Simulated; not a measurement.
# S6Zr2Se, PBE: a self-consistent calculation at fixed positions

Program: an electronic-structure code (development build), plane waves with its own PAW datasets. The cell is a crystal's, with a point defect. It was generated, and needn't be a real material.

## Input

Lengths are in Å, energies in eV and positions fractional. Keys for the starting density, mixing and convergence are left out.

```yaml
crystal:
  lattice:
    - [5.286405, -0.070197, 0.003072]
    - [-0.048917, 3.679471, -0.054892]
    - [-1.199971, -0.120412, 9.201839]
  atoms:
    - { symbol: S, position: [0.889303, 0.755148, 0.166284] }
    - { symbol: S, position: [0.112027, 0.249234, 0.832096] }
    - { symbol: S, position: [0.458812, 0.738683, 0.177238] }
    - { symbol: S, position: [0.549034, 0.240446, 0.826506] }
    - { symbol: Zr, position: [0.711102, 0.242893, 0.347355] }
    - { symbol: Zr, position: [0.288526, 0.748173, 0.66289] }
    - { symbol: S, position: [0.772549, 0.764166, 0.554066] }
    - { symbol: S, position: [0.230499, 0.240168, 0.443731] }
    - { symbol: Se, position: [0.089969, 0.236925, 0.087668] }
kpoints:
  mp_grid: { grid: [4, 5, 2], shift: [0.0, 0.5, 0.5] }
magnetization:
  spin_polarized: false
scf:
  occupations: { method: fermi_dirac }
  lower_state_search: "off"
hamiltonian:
  pseudopotentials: { kind: paw }
  xc: pbe
basis:
  ecutwfc: 420
```

## Result

- Free energy: -19254.7652 eV per cell, -2139.4184 eV per atom (its zero depends on the PAW datasets)
- Energy extrapolated to zero smearing: -19254.7037 eV per cell
- Valence electrons: 76
- k-points at the start of the run: 20
- Spin: not polarised

Electrons near each atom are the smooth valence density's integral over a sphere (radii in Å: S 1.32, Zr 1.40, Se 1.40). The spheres may overlap, only waves up to 11 Å⁻¹ are summed, and the values aren't ionic charges.

| Atom | Electrons |
|---|---|
| S 1 | 5.56 |
| S 2 | 5.36 |
| S 3 | 5.36 |
| S 4 | 5.27 |
| Zr 5 | 9.94 |
| Zr 6 | 9.89 |
| S 7 | 5.35 |
| S 8 | 5.34 |
| Se 9 | 15.17 |

Long-wave Fourier components of the smooth valence density, as its integral over the cell times exp(-iG·r), in electrons:

| h k l | d, Å | Re | Im |
|---|---|---|---|
| 0 0 1 | 9.200 | 1.03 | -7.64 |
| 1 0 0 | 5.241 | 6.56 | -7.16 |
| 1 0 -1 | 4.830 | 0.32 | -0.52 |
| 0 0 2 | 4.600 | -3.38 | -11.1 |
| 1 0 1 | 4.320 | 19.1 | -11.8 |
| 1 0 -2 | 3.703 | 19.8 | 7.36 |
| 0 1 0 | 3.677 | 1.87 | -12.1 |
| 0 1 -1 | 3.450 | 8.72 | -9.11 |
| 0 1 1 | 3.380 | -8.11 | -10.0 |
| 1 0 2 | 3.255 | -3.75 | -10.6 |
| 0 0 3 | 3.067 | -2.45 | -12.0 |
| 1 -1 0 | 3.054 | 2.50 | 9.22 |
| 1 1 0 | 2.968 | -0.70 | -8.97 |
| 1 -1 -1 | 2.943 | 4.29 | 11.1 |

This state isn't known to be the ground state.
